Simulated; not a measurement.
# Pb2YAl2, r2SCAN: a self-consistent calculation at fixed positions

Program: an electronic-structure code (development build), plane waves with its own PAW datasets. The cell is a known structure type with other elements put in, then strained and with its atoms displaced. It was generated, and needn't be a real material.

## Input

Lengths are in Å, energies in eV and positions fractional. Keys for the starting density, mixing and convergence are left out.

```yaml
crystal:
  lattice:
    - [0.031651, 4.138483, -0.03079]
    - [4.498714, 0.031651, 0.032504]
    - [2.224406, 2.123692, -5.626525]
  atoms:
    - { symbol: Pb, position: [0.401591, 0.399242, 0.224153] }
    - { symbol: Pb, position: [0.616039, 0.65954, 0.773689] }
    - { symbol: "Y", position: [0.996265, 0.99281, 0.033859] }
    - { symbol: Al, position: [0.722173, 0.253681, 0.537938] }
    - { symbol: Al, position: [0.257349, 0.725422, 0.514146] }
kpoints:
  mp_grid: { grid: [5, 4, 3], shift: [0.5, 0.5, 0.5] }
magnetization:
  spin_polarized: false
scf:
  occupations: { method: gaussian, width: 0.0145 }
  lower_state_search: "off"
hamiltonian:
  pseudopotentials: { kind: paw }
  xc: r2scan
basis:
  ecutwfc: 500
```

## Result

- Free energy: -28779.5575 eV per cell, -5755.9115 eV per atom (its zero depends on the PAW datasets)
- Energy extrapolated to zero smearing: -28779.5574 eV per cell
- Valence electrons: 45
- k-points at the start of the run: 30
- Spin: not polarised

Electrons near each atom are the smooth valence density's integral over a sphere (radii in Å: Pb 1.40, Y 1.40, Al 1.40). The spheres may overlap, only waves up to 11 Å⁻¹ are summed, and the values aren't ionic charges.

| Atom | Electrons |
|---|---|
| Pb 1 | 12.52 |
| Pb 2 | 12.62 |
| Y 3 | 8.86 |
| Al 4 | 2.24 |
| Al 5 | 2.28 |

Long-wave Fourier components of the smooth valence density, as its integral over the cell times exp(-iG·r), in electrons:

| h k l | d, Å | Re | Im |
|---|---|---|---|
| 0 0 1 | 5.627 | 8.09 | -1.18 |
| 0 1 0 | 4.198 | -6.42 | 2.80 |
| 0 1 1 | 4.156 | -8.57 | 1.66 |
| 1 0 1 | 3.902 | -7.21 | -0.59 |
| 1 0 0 | 3.865 | -8.25 | 0.93 |
| 1 1 1 | 3.068 | 19.2 | -4.29 |
| 1 -1 0 | 3.023 | 19.2 | 1.82 |
| 0 1 -1 | 2.902 | 13.5 | -0.42 |
| 0 1 2 | 2.860 | 10.3 | -2.77 |
| 0 0 2 | 2.813 | -8.49 | -2.41 |
| 1 0 2 | 2.799 | 12.1 | -2.18 |
| 1 0 -1 | 2.759 | 11.4 | 0.69 |
| 1 1 2 | 2.694 | 7.73 | -2.35 |
| 1 1 0 | 2.693 | 5.99 | 0.14 |

This state isn't known to be the ground state.
